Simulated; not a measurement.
# Rh3Pa, PBE with spin-orbit coupling: a self-consistent calculation at fixed positions

Program: an electronic-structure code (development build), plane waves with its own PAW datasets. The cell is strained, with displaced atoms. It was generated, and needn't be a real material.

## Input

Lengths are in Å, energies in eV and positions fractional. Keys for the starting density, mixing and convergence are left out.

```yaml
crystal:
  lattice:
    - [4.068884, 0.001128, 0.000918]
    - [0.001128, 4.07794, -0.009644]
    - [0.000918, -0.009644, 4.099094]
  atoms:
    - { symbol: Rh, position: [0.973237, 0.48993, 0.501964], spin: 1, spin_axis: [0.00022, -0.00235, 1.0] }
    - { symbol: Rh, position: [0.503982, 0.992028, 0.49228], spin: 1, spin_axis: [0.00022, -0.00235, 1.0] }
    - { symbol: Rh, position: [0.496661, 0.510705, 0.001553], spin: 1, spin_axis: [0.00022, -0.00235, 1.0] }
    - { symbol: Pa, position: [0.001714, 0.014028, 0.013386] }
kpoints:
  mp_grid: { grid: [5, 5, 5], shift: [0.5, 0.5, 0.0] }
magnetization:
  noncollinear: true
  spin_orbit: true
scf:
  occupations: { method: fermi_dirac }
hamiltonian:
  pseudopotentials: { kind: paw_fr }
  xc: pbe
basis:
  ecutwfc: 420
```

## Result

- Free energy: -32944.4103 eV per cell, -8236.1026 eV per atom (its zero depends on the PAW datasets)
- Energy extrapolated to zero smearing: -32944.3488 eV per cell
- Valence electrons: 64
- k-points at the start of the run: 125
- Spin: spinor wavefunctions, with every site's spin moment under 0.01 μB

Electrons near each atom are the smooth valence density's integral over a sphere (radii in Å: Rh 1.40, Pa 1.40). The spheres may overlap, only waves up to 11 Å⁻¹ are summed, and the values aren't ionic charges.

| Atom | Electrons |
|---|---|
| Rh 1 | 16.35 |
| Rh 2 | 16.36 |
| Rh 3 | 16.35 |
| Pa 4 | 9.88 |

Long-wave Fourier components of the smooth valence density, as its integral over the cell times exp(-iG·r), in electrons:

| h k l | d, Å | Re | Im |
|---|---|---|---|
| 0 0 1 | 4.099 | -5.86 | -1.23 |
| 0 1 0 | 4.078 | -5.83 | 0.05 |
| 1 0 0 | 4.069 | -6.03 | 2.16 |
| 0 1 -1 | 2.898 | -6.03 | 1.37 |
| 1 0 1 | 2.888 | -5.91 | -1.90 |
| 1 0 -1 | 2.887 | -5.89 | -2.61 |
| 0 1 1 | 2.884 | -6.02 | -0.45 |
| 1 1 0 | 2.881 | -5.76 | -3.54 |
| 1 -1 0 | 2.880 | -5.98 | 0.97 |
| 1 1 -1 | 2.361 | 27.5 | 1.47 |
| 1 -1 1 | 2.360 | 27.7 | 1.19 |
| 1 1 1 | 2.354 | 27.4 | 1.47 |
| 1 -1 -1 | 2.352 | 27.4 | 1.18 |
| 0 0 2 | 2.050 | 22.4 | 0.08 |

This state isn't known to be the ground state.
